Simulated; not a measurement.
# Pb2Au4Zr2S8, r2SCAN: a self-consistent calculation at fixed positions

Program: an electronic-structure code (development build), plane waves with its own PAW datasets. The cell is a known structure type with other elements put in, at an estimated volume, with no exact symmetry. It was generated, and needn't be a real material.

## Input

Lengths are in Å, energies in eV and positions fractional. Keys for the starting density, mixing and convergence are left out.

```yaml
crystal:
  lattice:
    - [0.02378668, 7.8576492, -0.23472206]
    - [7.66927485, -3.90644662, 0.21803557]
    - [2.11201106, 0.18870564, -5.78358838]
  atoms:
    - { symbol: Pb, position: [0.615243, 0.00095, 0.747898] }
    - { symbol: Pb, position: [0.377334, 0.992952, 0.258007] }
    - { symbol: Au, position: [0.627806, 0.502073, 0.759491] }
    - { symbol: Au, position: [0.122011, 0.496412, 0.735883] }
    - { symbol: Au, position: [0.376837, 0.508689, 0.227011] }
    - { symbol: Au, position: [0.869181, 0.494999, 0.274957] }
    - { symbol: Zr, position: [0.124805, 0.998919, 0.744447] }
    - { symbol: Zr, position: [0.883544, 0.997837, 0.243243] }
    - { symbol: S, position: [0.213819, 0.195893, 0.00274] }
    - { symbol: S, position: [0.996799, 0.811937, 0.496325] }
    - { symbol: S, position: [0.803573, 0.802935, 0.014733] }
    - { symbol: S, position: [0.990515, 0.200021, 0.505026] }
    - { symbol: S, position: [0.449208, 0.217147, 0.531037] }
    - { symbol: S, position: [0.230243, 0.788838, 0.975676] }
    - { symbol: S, position: [0.5633, 0.787588, 0.465183] }
    - { symbol: S, position: [0.757839, 0.213113, 0.042371] }
kpoints:
  mp_grid: { grid: [3, 3, 3], shift: [0.5, 0.0, 0.5] }
magnetization:
  spin_polarized: false
scf:
  occupations: { method: gaussian, width: 0.0369 }
  lower_state_search: "off"
hamiltonian:
  pseudopotentials: { kind: paw }
  xc: r2scan
basis:
  ecutwfc: 500
```

## Result

- Free energy: -92137.3202 eV per cell, -5758.5825 eV per atom (its zero depends on the PAW datasets)
- Energy extrapolated to zero smearing: -92137.3184 eV per cell
- Valence electrons: 176
- k-points at the start of the run: 14
- Spin: not polarised

Electrons near each atom are the smooth valence density's integral over a sphere (radii in Å: Pb 1.40, Au 1.40, Zr 1.40, S 1.32). The spheres may overlap, only waves up to 11 Å⁻¹ are summed, and the values aren't ionic charges.

| Atom | Electrons |
|---|---|
| Pb 1 | 11.98 |
| Pb 2 | 12.00 |
| Au 3 | 17.53 |
| Au 4 | 17.52 |
| Au 5 | 17.52 |
| Au 6 | 17.54 |
| Zr 7 | 10.23 |
| Zr 8 | 10.31 |
| S 9 | 5.44 |
| S 10 | 5.51 |
| S 11 | 5.49 |
| S 12 | 5.39 |
| S 13 | 5.38 |
| S 14 | 5.36 |
| S 15 | 5.39 |
| S 16 | 5.32 |

Long-wave Fourier components of the smooth valence density, as its integral over the cell times exp(-iG·r), in electrons:

| h k l | d, Å | Re | Im |
|---|---|---|---|
| 0 1 0 | 7.249 | -12.4 | 0.72 |
| 1 -1 0 | 6.944 | 1.49 | -0.96 |
| 1 0 0 | 6.857 | 1.34 | 0.90 |
| 0 0 1 | 5.803 | -1.35 | -0.86 |
| 0 1 1 | 5.505 | 1.78 | -0.12 |
| 1 0 1 | 4.975 | -1.36 | -1.65 |
| 1 -1 -1 | 4.700 | 1.49 | 1.51 |
| 1 -1 1 | 4.241 | 2.34 | 1.18 |
| 1 -2 0 | 4.143 | -1.73 | -3.09 |
| 1 1 0 | 4.087 | -1.89 | -2.07 |
| 1 0 -1 | 4.032 | -2.07 | -1.94 |
| 1 1 1 | 3.976 | 3.64 | -0.23 |
| 0 1 -1 | 3.939 | -1.37 | 0.94 |
| 2 -1 0 | 3.923 | 1.32 | 0.07 |

This state isn't known to be the ground state.
